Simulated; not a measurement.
# Ca2S2, r2SCAN: a self-consistent calculation at fixed positions

Program: an electronic-structure code (development build), plane waves with its own PAW datasets. The cell is strained, with displaced atoms. It was generated, and needn't be a real material.

## Input

Lengths are in Å, energies in eV and positions fractional. Keys for the starting density, mixing and convergence are left out.

```yaml
crystal:
  lattice:
    - [-2.845478, 5.655504, 2.878846]
    - [2.857006, 0.002214, 2.885945]
    - [2.822224, 2.797628, 0.036996]
  atoms:
    - { symbol: Ca, position: [0.982687, 0.988212, 0.023104] }
    - { symbol: Ca, position: [0.527823, 0.524932, 0.967431] }
    - { symbol: S, position: [0.254663, 0.69168, 0.543939] }
    - { symbol: S, position: [0.733427, 0.236175, 0.498902] }
kpoints:
  mp_grid: { grid: [3, 5, 6], shift: [0.5, 0.5, 0.0] }
magnetization:
  spin_polarized: false
scf:
  occupations: { method: fermi_dirac }
  lower_state_search: "off"
hamiltonian:
  pseudopotentials: { kind: paw }
  xc: r2scan
basis:
  ecutwfc: 500
```

## Result

- Free energy: -5464.3868 eV per cell, -1366.0967 eV per atom (its zero depends on the PAW datasets)
- Energy extrapolated to zero smearing: -5464.3868 eV per cell
- Valence electrons: 32
- k-points at the start of the run: 46
- Spin: not polarised

Electrons near each atom are the smooth valence density's integral over a sphere (radii in Å: Ca 1.40, S 1.32). The spheres may overlap, only waves up to 11 Å⁻¹ are summed, and the values aren't ionic charges.

| Atom | Electrons |
|---|---|
| Ca 1 | 8.42 |
| Ca 2 | 8.52 |
| S 3 | 5.38 |
| S 4 | 5.51 |

Long-wave Fourier components of the smooth valence density, as the integral over the cell of the density times exp(-iG·r), in electrons:

| h k l | d, Å | Re | Im |
|---|---|---|---|
| 1 0 0 | 6.571 | -0.64 | 2.27 |
| 0 1 0 | 3.452 | -0.89 | 1.20 |
| 0 1 1 | 3.428 | -0.05 | -0.72 |
| 1 0 1 | 3.375 | 1.35 | -0.57 |
| 1 1 1 | 3.294 | 5.76 | -1.37 |
| 1 -1 0 | 3.291 | 5.99 | 1.28 |
| 2 0 0 | 3.286 | 5.30 | -1.25 |
| 0 0 1 | 3.237 | 5.70 | 1.18 |
| 1 1 0 | 2.865 | 15.2 | 0.54 |
| 1 -1 -1 | 2.836 | 15.4 | -0.50 |
| 2 0 1 | 2.812 | 15.2 | -0.65 |
| 2 1 1 | 2.621 | 0.70 | 2.28 |
| 2 -1 0 | 2.607 | 1.09 | 1.47 |
| 1 0 -1 | 2.587 | -0.12 | 3.00 |

This state isn't known to be the ground state.
